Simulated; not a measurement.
# CrRb2F6, PBE: a self-consistent calculation at fixed positions

Program: an electronic-structure code (development build), plane waves with its own PAW datasets. The cell is strained, with displaced atoms. It was generated, and needn't be a real material.

## Input

Lengths are in Å, energies in eV and positions fractional. Keys for the starting density, mixing and convergence are left out.

```yaml
crystal:
  lattice:
    - [0.009465, 4.38992, 4.290488]
    - [4.3149, -0.023361, 4.323314]
    - [4.268893, 4.37674, 0.022646]
  atoms:
    - { symbol: Cr, position: [0.992855, 0.005203, 0.001088] }
    - { symbol: Rb, position: [0.245597, 0.251253, 0.256042] }
    - { symbol: Rb, position: [0.746859, 0.749385, 0.752371] }
    - { symbol: F, position: [0.801467, 0.20129, 0.198703] }
    - { symbol: F, position: [0.207014, 0.79646, 0.202136] }
    - { symbol: F, position: [0.200223, 0.799092, 0.798422] }
    - { symbol: F, position: [0.803225, 0.198985, 0.794978] }
    - { symbol: F, position: [0.196577, 0.205765, 0.795548] }
    - { symbol: F, position: [0.8004, 0.796086, 0.207496] }
kpoints:
  mp_grid: { grid: [4, 4, 4], shift: [0.5, 0.0, 0.5] }
magnetization:
  spin_polarized: false
scf:
  occupations: { method: fermi_dirac }
hamiltonian:
  pseudopotentials: { kind: paw }
  xc: pbe
basis:
  ecutwfc: 420
```

## Result

- Free energy: -14769.1357 eV per cell, -1641.0151 eV per atom (its zero depends on the PAW datasets)
- Energy extrapolated to zero smearing: -14768.9485 eV per cell
- Valence electrons: 74
- k-points at the start of the run: 32
- Spin: not polarised

Electrons near each atom are the smooth valence density's integral over a sphere (radii in Å: Cr 1.40, Rb 1.40, F 0.96). The spheres may overlap, only waves up to 11 Å⁻¹ are summed, and the values aren't ionic charges.

| Atom | Electrons |
|---|---|
| Cr 1 | 16.90 |
| Rb 2 | 7.45 |
| Rb 3 | 7.45 |
| F 4 | 6.79 |
| F 5 | 6.73 |
| F 6 | 6.76 |
| F 7 | 6.76 |
| F 8 | 6.77 |
| F 9 | 6.77 |

Long-wave Fourier components of the smooth valence density, as the integral over the cell of the density times exp(-iG·r), in electrons:

| h k l | d, Å | Re | Im |
|---|---|---|---|
| 0 1 0 | 5.034 | 23.0 | -0.29 |
| 1 1 1 | 4.998 | 23.5 | 0.00 |
| 1 0 0 | 4.982 | 23.6 | 0.34 |
| 0 0 1 | 4.962 | 22.6 | -0.03 |
| 1 0 1 | 4.395 | 13.9 | 0.74 |
| 1 1 0 | 4.295 | 14.0 | -0.47 |
| 0 1 1 | 4.287 | 14.1 | -0.07 |
| 1 -1 0 | 3.082 | 10.9 | 1.57 |
| 0 1 -1 | 3.075 | 10.4 | -0.23 |
| 2 1 1 | 3.068 | 11.0 | 0.94 |
| 1 1 2 | 3.056 | 10.5 | -0.56 |
| 1 2 1 | 3.054 | 10.8 | -0.15 |
| 1 0 -1 | 3.015 | 10.6 | 0.39 |
| 1 -1 1 | 2.650 | 5.88 | 0.94 |

This state isn't known to be the ground state. Spin polarisation was switched off, and a magnetic state may lie much lower.
